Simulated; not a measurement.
# Pr2O6Al2, a composed functional: a self-consistent calculation at fixed positions

Program: an electronic-structure code (development build), plane waves with its own PAW datasets. The cell is a slab in vacuum. It was generated, and needn't be a real material.

## Input

Lengths are in Å, energies in eV and positions fractional. Keys for the starting density, mixing and convergence are left out.

```yaml
crystal:
  lattice:
    - [5.464257, 0.0, 0.0]
    - [2.643646, 4.65618, 0.0]
    - [0.0, 0.0, 20.51115118]
  atoms:
    - { symbol: Pr, position: [0.508923, 0.557562, 0.58058232] }
    - { symbol: Pr, position: [0.863151, 0.85607, 0.46373341] }
    - { symbol: O, position: [0.018226, 0.025353, 0.57739472] }
    - { symbol: O, position: [0.340608, 0.887802, 0.46075926] }
    - { symbol: O, position: [0.8386, 0.374951, 0.47824453] }
    - { symbol: O, position: [0.289136, 0.41981, 0.46994416] }
    - { symbol: O, position: [0.999092, 0.55051, 0.58559128] }
    - { symbol: O, position: [0.515179, 0.0449, 0.56415847] }
    - { symbol: Al, position: [0.157661, 0.226473, 0.51949392] }
    - { symbol: Al, position: [0.534887, 0.535008, 0.41440873] }
kpoints:
  mp_grid: { grid: [4, 4, 1], shift: [0.0, 0.5, 0.0] }
magnetization:
  spin_polarized: false
scf:
  occupations: { method: fermi_dirac, width: 0.0941 }
  lower_state_search: standard
hamiltonian:
  pseudopotentials: { kind: paw }
  xc: { exchange: r2scan, correlation: pbesol }
efield:
  axis: 3
  dipole_correction: true
basis:
  ecutwfc: 500
```

## Result

- Free energy: -18427.3876 eV per cell, -1842.7388 eV per atom (its zero depends on the PAW datasets)
- Energy extrapolated to zero smearing: -18427.0788 eV per cell
- Valence electrons: 68
- k-points at the start of the run: 8
- Spin: not polarised

Electrons near each atom are the smooth valence density's integral over a sphere (radii in Å: Pr 1.40, O 0.95, Al 1.40). The spheres may overlap, only waves up to 11 Å⁻¹ are summed, and the values aren't ionic charges.

| Atom | Electrons |
|---|---|
| Pr 1 | 10.08 |
| Pr 2 | 10.21 |
| O 3 | 5.55 |
| O 4 | 5.73 |
| O 5 | 5.84 |
| O 6 | 5.77 |
| O 7 | 5.52 |
| O 8 | 5.61 |
| Al 9 | 3.96 |
| Al 10 | 2.43 |

Long-wave Fourier components of the smooth valence density, as the integral over the cell of the density times exp(-iG·r), in electrons:

| h k l | d, Å | Re | Im |
|---|---|---|---|
| 0 0 1 | 20.511 | -62.3 | 6.99 |
| 0 0 2 | 10.256 | 47.3 | -11.1 |
| 0 0 3 | 6.837 | -27.6 | 10.4 |
| 0 0 4 | 5.128 | 8.69 | -4.67 |
| 1 0 0 | 4.752 | 0.62 | 0.80 |
| 1 1 0 | 4.674 | 1.78 | 0.18 |
| 0 1 0 | 4.656 | -2.71 | 4.94 |
| 1 0 1 | 4.629 | -0.76 | -1.26 |
| 1 0 -1 | 4.629 | -0.91 | -0.12 |
| 1 1 1 | 4.557 | -0.03 | 0.53 |
| 1 1 -1 | 4.557 | -2.35 | -1.27 |
| 0 1 1 | 4.541 | 2.22 | -6.04 |
| 0 1 -1 | 4.541 | 1.71 | -2.52 |
| 1 0 2 | 4.311 | 1.30 | 1.82 |

This state isn't known to be the ground state. Spin polarisation was switched off, and a magnetic state may lie much lower.
